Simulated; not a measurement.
# Sr2MoCdO6, PBE0: a self-consistent calculation at fixed positions

Program: an electronic-structure code (development build), plane waves with its own PAW datasets. The cell is a known structure type with other elements put in, then strained and with its atoms displaced. It was generated, and needn't be a real material.

## Input

Lengths are in Å, energies in eV and positions fractional. Keys for the starting density, mixing and convergence are left out.

```yaml
crystal:
  lattice:
    - [0.070136, 5.796278, -0.084981]
    - [5.835346, 0.071649, 0.135657]
    - [2.856934, 2.992804, -4.063075]
  atoms:
    - { symbol: Sr, position: [0.297711, 0.777415, 0.455271] }
    - { symbol: Sr, position: [0.711983, 0.21292, 0.561604] }
    - { symbol: Mo, position: [0.962723, 0.989862, 0.023408] }
    - { symbol: Cd, position: [0.505284, 0.546488, 0.98615] }
    - { symbol: O, position: [0.230419, 0.237945, 0.501411] }
    - { symbol: O, position: [0.730253, 0.723116, 0.532079] }
    - { symbol: O, position: [0.241259, 0.24376, 0.034016] }
    - { symbol: O, position: [0.785288, 0.757935, 0.990726] }
    - { symbol: O, position: [0.265842, 0.774849, 0.972872] }
    - { symbol: O, position: [0.732741, 0.208279, 0.958618] }
kpoints:
  mp_grid: { grid: [2, 2, 3], shift: [0, 0, 0] }
magnetization:
  spin_polarized: false
scf:
  occupations: { method: fermi_dirac }
hamiltonian:
  pseudopotentials: { kind: paw }
  xc: pbe0
basis:
  ecutwfc: 420
```

## Result

The hybrid ran on the mesh above. Its free energy and density were then corrected to a 4×4×5 mesh, by adding the change that a PBE run showed between the two meshes.

- Free energy: -23714.2912 eV per cell, -2371.4291 eV per atom (its zero depends on the PAW datasets)
- Valence electrons: 90
- k-points at the start of the run: 8
- Spin: not polarised

Electrons near each atom are the smooth valence density's integral over a sphere (radii in Å: Sr 1.40, Mo 1.40, Cd 1.40, O 0.95). The spheres may overlap, only waves up to 11 Å⁻¹ are summed, and the values aren't ionic charges.

| Atom | Electrons |
|---|---|
| Sr 1 | 7.98 |
| Sr 2 | 8.02 |
| Mo 3 | 12.95 |
| Cd 4 | 19.65 |
| O 5 | 5.64 |
| O 6 | 5.75 |
| O 7 | 5.61 |
| O 8 | 5.78 |
| O 9 | 5.76 |
| O 10 | 5.74 |

Long-wave Fourier components of the smooth valence density, as its integral over the cell times exp(-iG·r), in electrons:

| h k l | d, Å | Re | Im |
|---|---|---|---|
| 0 1 0 | 4.854 | -0.49 | 5.54 |
| 1 0 1 | 4.793 | -9.85 | -0.45 |
| 1 0 0 | 4.660 | -9.86 | 2.67 |
| 0 1 1 | 4.642 | -3.11 | 3.34 |
| 1 1 1 | 4.162 | 22.1 | 4.28 |
| 0 0 1 | 4.084 | 23.6 | 3.13 |
| 1 -1 0 | 4.058 | 22.8 | 6.09 |
| 1 -1 1 | 2.959 | 19.7 | 1.71 |
| 1 1 0 | 2.933 | 18.5 | -3.06 |
| 0 2 1 | 2.915 | 20.1 | -6.86 |
| 1 1 2 | 2.897 | 18.6 | 2.76 |
| 2 0 1 | 2.897 | 20.3 | 2.95 |
| 1 -1 -1 | 2.804 | 18.6 | 5.63 |
| 1 2 1 | 2.525 | -3.43 | 8.95 |

This state isn't known to be the ground state.
